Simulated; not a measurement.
# InNaS2Sb4Nb2, a composed functional: a self-consistent calculation at fixed positions

Program: an electronic-structure code (development build), plane waves with its own PAW datasets. The cell is a stack of two films. It was generated, and needn't be a real material.

## Input

Lengths are in Å, energies in eV and positions fractional. Keys for the starting density, mixing and convergence are left out.

```yaml
crystal:
  lattice:
    - [3.730043, -0.003407, -0.006291]
    - [1.858608, 7.037013, -0.052635]
    - [-0.015025, -0.062805, 8.948263]
  atoms:
    - { symbol: In, position: [0.737042, 0.451852, 0.11811] }
    - { symbol: Na, position: [0.467648, 0.002833, 0.316108] }
    - { symbol: S, position: [0.086765, 0.705279, 0.229791] }
    - { symbol: S, position: [0.333114, 0.239978, 0.058137] }
    - { symbol: Sb, position: [0.037557, 0.957767, 0.521028] }
    - { symbol: Sb, position: [0.579026, 0.959017, 0.79094] }
    - { symbol: Nb, position: [0.336742, 0.250489, 0.592651] }
    - { symbol: Nb, position: [0.218488, 0.678371, 0.733845] }
    - { symbol: Sb, position: [0.796091, 0.366139, 0.83031] }
    - { symbol: Sb, position: [0.776571, 0.538315, 0.50674] }
kpoints:
  mp_grid: { grid: [5, 3, 2], shift: [0.5, 0.0, 0.0] }
magnetization:
  spin_polarized: false
scf:
  occupations: { method: cold, width: 0.0122 }
  lower_state_search: "off"
hamiltonian:
  pseudopotentials: { kind: paw }
  xc: { exchange: { slater: 0.39, pbe: 0.61 }, correlation: pbe }
basis:
  ecutwfc: 420
```

## Result

- Free energy: -43359.1358 eV per cell, -4335.9136 eV per atom (its zero depends on the PAW datasets)
- Energy extrapolated to zero smearing: -43359.1358 eV per cell
- Valence electrons: 120
- k-points at the start of the run: 16
- Spin: not polarised

Electrons near each atom are the smooth valence density's integral over a sphere (radii in Å: In 1.40, Na 1.40, S 1.32, Sb 1.40, Nb 1.40). The spheres may overlap, only waves up to 11 Å⁻¹ are summed, and the values aren't ionic charges.

| Atom | Electrons |
|---|---|
| In 1 | 11.56 |
| Na 2 | 8.55 |
| S 3 | 5.14 |
| S 4 | 5.37 |
| Sb 5 | 13.33 |
| Sb 6 | 13.24 |
| Nb 7 | 11.41 |
| Nb 8 | 11.34 |
| Sb 9 | 13.25 |
| Sb 10 | 13.17 |

Long-wave Fourier components of the smooth valence density, as its integral over the cell times exp(-iG·r), in electrons:

| h k l | d, Å | Re | Im |
|---|---|---|---|
| 0 0 1 | 8.948 | -17.4 | 23.2 |
| 0 1 0 | 7.038 | -4.77 | -4.69 |
| 0 1 -1 | 5.570 | -12.5 | -10.0 |
| 0 1 1 | 5.495 | -9.36 | -6.47 |
| 0 0 2 | 4.474 | -4.36 | -7.44 |
| 0 1 -2 | 3.800 | -2.27 | -21.9 |
| 0 1 2 | 3.752 | -10.3 | 2.12 |
| 1 0 0 | 3.607 | -3.46 | 9.75 |
| 1 1 0 | 3.604 | -4.83 | -10.7 |
| 0 2 0 | 3.519 | 20.2 | 11.6 |
| 1 1 -1 | 3.351 | 5.72 | -5.24 |
| 1 0 1 | 3.346 | -7.56 | 7.85 |
| 1 0 -1 | 3.345 | -7.41 | 9.07 |
| 1 1 1 | 3.335 | -2.54 | 1.27 |

This state isn't known to be the ground state.
